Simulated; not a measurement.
# I4W4, PBE0: a self-consistent calculation at fixed positions

Program: an electronic-structure code (development build), plane waves with its own PAW datasets. The cell is a known structure type with other elements put in, at an estimated volume. It was generated, and needn't be a real material.

## Input

Lengths are in Å, energies in eV and positions fractional. Keys for the starting density, mixing and convergence are left out.

```yaml
crystal:
  lattice:
    - [0.0, 3.88704, 0.0]
    - [7.149012, -1.94352, 0.0]
    - [-0.268923, 1.94352, -8.777655]
  atoms:
    - { symbol: I, position: [0.65374, 0.12497, 0.81749] }
    - { symbol: I, position: [0.34626, 0.87503, 0.18251] }
    - { symbol: W, position: [0.92917, 0.69017, 0.83183] }
    - { symbol: W, position: [0.07083, 0.30983, 0.16817] }
    - { symbol: I, position: [0.11073, 0.77307, 0.55161] }
    - { symbol: I, position: [0.88927, 0.22693, 0.44839] }
    - { symbol: W, position: [0.30659, 0.42726, 0.81408] }
    - { symbol: W, position: [0.69341, 0.57274, 0.18592] }
kpoints:
  mp_grid: { grid: [3, 2, 1], shift: [0, 0, 0] }
magnetization:
  spin_polarized: false
scf:
  occupations: { method: gaussian, width: 0.0323 }
hamiltonian:
  pseudopotentials: { kind: paw }
  xc: pbe0
basis:
  ecutwfc: 420
```

## Result

The hybrid ran on the mesh above. Its free energy and density were then corrected to a 5×3×2 mesh, by adding the change that a PBE run showed between the two meshes.

- Free energy: -71587.2750 eV per cell, -8948.4094 eV per atom (its zero depends on the PAW datasets)
- Valence electrons: 124
- k-points at the start of the run: 4
- Spin: not polarised

Electrons near each atom are the smooth valence density's integral over a sphere (radii in Å: I 1.40, W 1.40). The spheres may overlap, only waves up to 11 Å⁻¹ are summed, and the values aren't ionic charges.

| Atom | Electrons |
|---|---|
| I 1 | 15.12 |
| I 2 | 15.12 |
| W 3 | 12.15 |
| W 4 | 12.15 |
| I 5 | 15.16 |
| I 6 | 15.16 |
| W 7 | 12.03 |
| W 8 | 12.03 |

Long-wave Fourier components of the smooth valence density, as its integral over the cell times exp(-iG·r), in electrons:

| h k l | d, Å | Re | Im |
|---|---|---|---|
| 0 0 1 | 8.778 | 5.67 | 0.00 |
| 0 1 0 | 7.146 | -5.26 | 0.00 |
| 0 1 -1 | 5.627 | -8.02 | 0.00 |
| 0 1 1 | 5.460 | -7.73 | 0.00 |
| 0 0 2 | 4.389 | -20.6 | 0.00 |
| 0 1 -2 | 3.792 | -12.4 | 0.00 |
| 0 1 2 | 3.690 | 24.5 | 0.00 |
| 1 0 0 | 3.674 | 14.3 | 0.00 |
| 1 -1 1 | 3.674 | 14.3 | 0.00 |
| 1 0 1 | 3.662 | -21.8 | 0.00 |
| 1 -1 0 | 3.662 | -21.8 | 0.00 |
| 0 2 0 | 3.573 | -23.6 | 0.00 |
| 0 2 -1 | 3.345 | 1.70 | 0.00 |
| 0 2 1 | 3.274 | 34.4 | 0.00 |

This state isn't known to be the ground state.
